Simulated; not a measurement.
# NbPd3, PBE0: a self-consistent calculation at fixed positions

Program: an electronic-structure code (development build), plane waves with its own PAW datasets. The cell matches entry 1538101 of the Crystallography Open Database, at 1.043 times its volume per atom.

## Input

Lengths are in Å, energies in eV and positions fractional. Keys for the starting density, mixing and convergence are left out.

```yaml
crystal:
  lattice:
    - [-1.97507992, 1.97507992, 4.01253079]
    - [1.97507992, -1.97507992, 4.01253079]
    - [1.97507992, 1.97507992, -4.01253079]
  atoms:
    - { symbol: Nb, position: [0.0, 0.0, 0.0] }
    - { symbol: Pd, position: [0.75, 0.25, 0.5] }
    - { symbol: Pd, position: [0.25, 0.75, 0.5] }
    - { symbol: Pd, position: [0.5, 0.5, 0.0] }
kpoints:
  mp_grid: { grid: [3, 3, 4], shift: [0, 0, 0] }
magnetization:
  spin_polarized: false
scf:
  occupations: { method: fermi_dirac }
hamiltonian:
  pseudopotentials: { kind: paw }
  xc: pbe0
basis:
  ecutwfc: 420
```

## Result

The hybrid ran on the mesh above. Its free energy and density were then corrected to a 5×5×6 mesh, by adding the change that a PBE run showed between the two meshes.

- Free energy: -25479.9961 eV per cell, -6369.9990 eV per atom (its zero depends on the PAW datasets)
- Valence electrons: 67
- k-points at the start of the run: 14
- Spin: not polarised

Electrons near each atom are the smooth valence density's integral over a sphere (radii in Å: Nb 1.40, Pd 1.40). The spheres may overlap, only waves up to 11 Å⁻¹ are summed, and the values aren't ionic charges.

| Atom | Electrons |
|---|---|
| Nb 1 | 11.09 |
| Pd 2 | 17.48 |
| Pd 3 | 17.48 |
| Pd 4 | 17.50 |

Long-wave Fourier components of the smooth valence density, as its integral over the cell times exp(-iG·r), in electrons:

| h k l | d, Å | Re | Im |
|---|---|---|---|
| 1 1 -1 | 4.013 | -5.37 | 0.00 |
| 0 1 -1 | 3.544 | -5.27 | 0.00 |
| 0 1 0 | 3.544 | -5.27 | 0.00 |
| 1 0 0 | 3.544 | -5.27 | 0.00 |
| 1 0 -1 | 3.544 | -5.27 | 0.00 |
| 0 0 1 | 2.793 | -4.87 | 0.00 |
| 1 -1 0 | 2.793 | -4.87 | 0.00 |
| 0 2 -1 | 2.292 | 31.3 | 0.00 |
| 1 1 0 | 2.292 | 31.3 | 0.00 |
| 1 1 -2 | 2.292 | 31.3 | 0.00 |
| 2 0 -1 | 2.292 | 31.3 | 0.00 |
| 1 2 -2 | 2.215 | -4.17 | 0.00 |
| 1 2 -1 | 2.215 | -4.17 | 0.00 |
| 2 1 -1 | 2.215 | -4.17 | 0.00 |

This state isn't known to be the ground state.
